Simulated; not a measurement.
# LaRh2Si2, a composed functional: a self-consistent calculation at fixed positions

Program: an electronic-structure code (development build), plane waves with its own PAW datasets. The cell is a crystal's, with a point defect. It was generated, and needn't be a real material.

## Input

Lengths are in Å, energies in eV and positions fractional. Keys for the starting density, mixing and convergence are left out.

```yaml
crystal:
  lattice:
    - [-0.022441, 4.165957, -0.021237]
    - [4.135049, -0.022441, 0.05415]
    - [1.989611, 2.097914, -5.063399]
  atoms:
    - { symbol: La, position: [0.003232, 0.001996, 0.004315] }
    - { symbol: Rh, position: [0.750522, 0.253819, 0.499709] }
    - { symbol: Rh, position: [0.245472, 0.75305, 0.491026] }
    - { symbol: Si, position: [0.388668, 0.375961, 0.229377] }
    - { symbol: Si, position: [0.654216, 0.643359, 0.751551] }
kpoints:
  mp_grid: { grid: [3, 3, 2], shift: [0, 0, 0] }
magnetization:
  spin_polarized: false
scf:
  occupations: { method: fermi_dirac }
hamiltonian:
  pseudopotentials: { kind: paw }
  xc: { preset: r2scan0, exx: 0.208 }
basis:
  ecutwfc: 500
```

## Result

The hybrid ran on the mesh above. Its free energy and density were then corrected to a 5×5×4 mesh, by adding the change that an r2SCAN run showed between the two meshes.

- Free energy: -20376.2447 eV per cell, -4075.2489 eV per atom (its zero depends on the PAW datasets)
- Valence electrons: 53
- k-points at the start of the run: 10
- Spin: not polarised

Electrons near each atom are the smooth valence density's integral over a sphere (radii in Å: La 1.40, Rh 1.40, Si 1.40). The spheres may overlap, only waves up to 11 Å⁻¹ are summed, and the values aren't ionic charges.

| Atom | Electrons |
|---|---|
| La 1 | 8.20 |
| Rh 2 | 16.48 |
| Rh 3 | 16.50 |
| Si 4 | 3.70 |
| Si 5 | 3.77 |

Long-wave Fourier components of the smooth valence density, as its integral over the cell times exp(-iG·r), in electrons:

| h k l | d, Å | Re | Im |
|---|---|---|---|
| 0 0 1 | 5.078 | -20.9 | -1.01 |
| 1 0 1 | 3.868 | 1.68 | -0.09 |
| 0 1 0 | 3.864 | 3.19 | 0.08 |
| 1 0 0 | 3.841 | 3.64 | 0.23 |
| 0 1 1 | 3.794 | 3.50 | -0.21 |
| 1 -1 0 | 2.950 | -15.4 | -0.93 |
| 1 1 1 | 2.919 | -15.4 | -0.94 |
| 0 1 -1 | 2.654 | 3.59 | -0.05 |
| 1 0 2 | 2.640 | 5.17 | -0.15 |
| 1 0 -1 | 2.615 | 4.10 | -0.16 |
| 0 1 2 | 2.586 | 2.54 | -0.19 |
| 1 -1 1 | 2.580 | 21.5 | 1.08 |
| 1 1 0 | 2.543 | 20.9 | -0.22 |
| 0 0 2 | 2.539 | 19.6 | 0.75 |

This state isn't known to be the ground state.
